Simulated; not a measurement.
# Si2Os2Ho, PBE: a self-consistent calculation at fixed positions

Program: an electronic-structure code (development build), plane waves with its own PAW datasets. The cell is strained, with displaced atoms. It was generated, and needn't be a real material.

## Input

Lengths are in Å, energies in eV and positions fractional. Keys for the starting density, mixing and convergence are left out.

```yaml
crystal:
  lattice:
    - [0.01025, 4.125196, -0.019475]
    - [4.174377, 0.01025, -0.061027]
    - [2.163827, 2.090545, -4.819299]
  atoms:
    - { symbol: Si, position: [0.373031, 0.396791, 0.254588] }
    - { symbol: Si, position: [0.641949, 0.646408, 0.737245] }
    - { symbol: Os, position: [0.75726, 0.246447, 0.510837] }
    - { symbol: Os, position: [0.238535, 0.77275, 0.500224] }
    - { symbol: Ho, position: [0.005869, 0.003641, 0.989315] }
kpoints:
  mp_grid: { grid: [5, 5, 4], shift: [0.5, 0.5, 0.5] }
magnetization:
  spin_polarized: false
scf:
  occupations: { method: fermi_dirac }
  lower_state_search: "off"
hamiltonian:
  pseudopotentials: { kind: paw }
  xc: pbe
basis:
  ecutwfc: 420
```

## Result

- Free energy: -35360.5859 eV per cell, -7072.1172 eV per atom (its zero depends on the PAW datasets)
- Energy extrapolated to zero smearing: -35360.2166 eV per cell
- Valence electrons: 61
- k-points at the start of the run: 50
- Spin: not polarised

Electrons near each atom are the smooth valence density's integral over a sphere (radii in Å: Si 1.40, Os 1.40, Ho 1.40). The spheres may overlap, only waves up to 11 Å⁻¹ are summed, and the values aren't ionic charges.

| Atom | Electrons |
|---|---|
| Si 1 | 4.11 |
| Si 2 | 4.33 |
| Os 3 | 15.21 |
| Os 4 | 15.21 |
| Ho 5 | 18.97 |

Long-wave Fourier components of the smooth valence density, as its integral over the cell times exp(-iG·r), in electrons:

| h k l | d, Å | Re | Im |
|---|---|---|---|
| 0 0 1 | 4.777 | -8.48 | 2.05 |
| 0 1 1 | 3.866 | 12.1 | 1.09 |
| 1 0 1 | 3.800 | 10.9 | 0.57 |
| 0 1 0 | 3.783 | 14.9 | -0.10 |
| 1 0 0 | 3.774 | 14.5 | -0.44 |
| 1 1 1 | 2.941 | -2.37 | 1.22 |
| 1 -1 0 | 2.927 | -2.16 | -1.30 |
| 0 1 2 | 2.569 | 13.3 | 1.21 |
| 1 1 2 | 2.535 | 26.6 | -0.83 |
| 1 0 2 | 2.533 | 14.6 | 1.05 |
| 1 -1 -1 | 2.511 | 26.1 | 0.61 |
| 1 0 -1 | 2.510 | 12.3 | -1.32 |
| 0 1 -1 | 2.496 | 10.9 | -1.16 |
| 1 -1 1 | 2.480 | 25.9 | 1.16 |

This state isn't known to be the ground state.
